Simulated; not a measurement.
# Ca2W2I2, r2SCAN with spin-orbit coupling: a self-consistent calculation at fixed positions

Program: an electronic-structure code (development build), plane waves with its own PAW datasets. The cell is a known structure type with other elements put in, at an estimated volume. It was generated, and needn't be a real material.

## Input

Lengths are in Å, energies in eV and positions fractional. Keys for the starting density, mixing and convergence are left out.

```yaml
crystal:
  lattice:
    - [4.207662, 0.0, 0.0]
    - [0.0, 4.207662, 0.0]
    - [0.0, 0.0, 9.241147]
  atoms:
    - { symbol: Ca, position: [0.0, 0.5, 0.16] }
    - { symbol: Ca, position: [0.5, 0.0, 0.84] }
    - { symbol: W, position: [0.0, 0.0, 0.0] }
    - { symbol: W, position: [0.5, 0.5, 0.0] }
    - { symbol: I, position: [0.0, 0.5, 0.675] }
    - { symbol: I, position: [0.5, 0.0, 0.325] }
kpoints:
  mp_grid: { grid: [4, 4, 2], shift: [0.5, 0.5, 0.0] }
magnetization:
  noncollinear: true
  spin_orbit: true
scf:
  occupations: { method: fermi_dirac }
hamiltonian:
  pseudopotentials: { kind: paw_fr }
  xc: r2scan
basis:
  ecutwfc: 500
```

## Result

- Free energy: -39411.2705 eV per cell, -6568.5451 eV per atom (its zero depends on the PAW datasets)
- Energy extrapolated to zero smearing: -39411.1517 eV per cell
- Valence electrons: 82
- k-points at the start of the run: 6
- Spin: spinor wavefunctions, with every site's spin moment under 0.01 μB

Electrons near each atom are the smooth valence density's integral over a sphere (radii in Å: Ca 1.40, W 1.40, I 1.40). The spheres may overlap, only waves up to 11 Å⁻¹ are summed, and the values aren't ionic charges.

| Atom | Electrons |
|---|---|
| Ca 1 | 9.09 |
| Ca 2 | 9.09 |
| W 3 | 12.59 |
| W 4 | 12.59 |
| I 5 | 15.06 |
| I 6 | 15.06 |

Long-wave Fourier components of the smooth valence density, as its integral over the cell times exp(-iG·r), in electrons:

| h k l | d, Å | Re | Im |
|---|---|---|---|
| 0 0 1 | 9.241 | 21.4 | 0.00 |
| 0 0 2 | 4.621 | -0.92 | 0.00 |
| 0 1 1 | 3.829 | 0.00 | -10.3 |
| 0 1 -1 | 3.829 | 0.00 | 10.3 |
| 1 0 1 | 3.829 | 0.00 | 10.3 |
| 1 0 -1 | 3.829 | 0.00 | -10.3 |
| 0 1 2 | 3.111 | 0.00 | 27.4 |
| 0 1 -2 | 3.111 | 0.00 | -27.4 |
| 1 0 2 | 3.111 | 0.00 | -27.4 |
| 1 0 -2 | 3.111 | 0.00 | 27.4 |
| 0 0 3 | 3.080 | 24.1 | 0.00 |
| 1 1 0 | 2.975 | -16.6 | 0.00 |
| 1 -1 0 | 2.975 | -16.6 | 0.00 |
| 1 1 1 | 2.832 | 16.6 | 0.00 |

A later search on this cell and these settings reached a state 185 meV per atom lower, so the state above isn't the ground state.
